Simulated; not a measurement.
# Na5Pd, PBE: a self-consistent calculation at fixed positions

Program: an electronic-structure code (development build), plane waves with its own PAW datasets. The cell is a known structure type with other elements put in, then strained and with its atoms displaced. It was generated, and needn't be a real material.

## Input

Lengths are in Å, energies in eV and positions fractional. Keys for the starting density, mixing and convergence are left out.

```yaml
crystal:
  lattice:
    - [-0.102078, 3.886452, 3.796457]
    - [3.723691, 0.024489, 3.66989]
    - [3.791016, 3.827209, -0.042836]
  atoms:
    - { symbol: Na, position: [0.621733, 0.632153, 0.626853] }
    - { symbol: Na, position: [0.13303, 0.609488, 0.638477] }
    - { symbol: Na, position: [0.624527, 0.631927, 0.124576] }
    - { symbol: Na, position: [0.635517, 0.11551, 0.618895] }
    - { symbol: Pd, position: [0.006994, 0.001666, 0.99189] }
    - { symbol: Na, position: [0.257921, 0.250718, 0.242395] }
kpoints:
  mp_grid: { grid: [4, 4, 4], shift: [0.0, 0.5, 0.0] }
magnetization:
  spin_polarized: false
scf:
  occupations: { method: gaussian, width: 0.0326 }
  lower_state_search: "off"
hamiltonian:
  pseudopotentials: { kind: paw }
  xc: pbe
basis:
  ecutwfc: 420
```

## Result

- Free energy: -14402.3931 eV per cell, -2400.3989 eV per atom (its zero depends on the PAW datasets)
- Energy extrapolated to zero smearing: -14402.3923 eV per cell
- Valence electrons: 63
- k-points at the start of the run: 32
- Spin: not polarised

Electrons near each atom are the smooth valence density's integral over a sphere (radii in Å: Na 1.40, Pd 1.40). The spheres may overlap, only waves up to 11 Å⁻¹ are summed, and the values aren't ionic charges.

| Atom | Electrons |
|---|---|
| Na 1 | 8.50 |
| Na 2 | 8.50 |
| Na 3 | 8.50 |
| Na 4 | 8.50 |
| Pd 5 | 17.16 |
| Na 6 | 8.39 |

Long-wave Fourier components of the smooth valence density, as its integral over the cell times exp(-iG·r), in electrons:

| h k l | d, Å | Re | Im |
|---|---|---|---|
| 1 0 0 | 4.502 | 3.70 | 2.40 |
| 0 0 1 | 4.410 | 4.76 | 4.14 |
| 1 1 1 | 4.342 | 4.04 | -3.07 |
| 0 1 0 | 4.304 | 4.22 | 3.15 |
| 1 0 1 | 3.844 | 7.31 | 0.06 |
| 0 1 1 | 3.805 | 5.73 | 0.21 |
| 1 1 0 | 3.751 | 5.62 | -0.35 |
| 1 0 -1 | 2.733 | 16.9 | -2.31 |
| 1 -1 0 | 2.716 | 17.0 | 1.79 |
| 2 1 1 | 2.714 | 16.9 | -0.64 |
| 1 1 2 | 2.693 | 16.8 | 0.96 |
| 0 1 -1 | 2.656 | 16.5 | 0.11 |
| 1 2 1 | 2.614 | 16.5 | -0.41 |
| 2 0 1 | 2.340 | 18.7 | 12.7 |

This state isn't known to be the ground state.
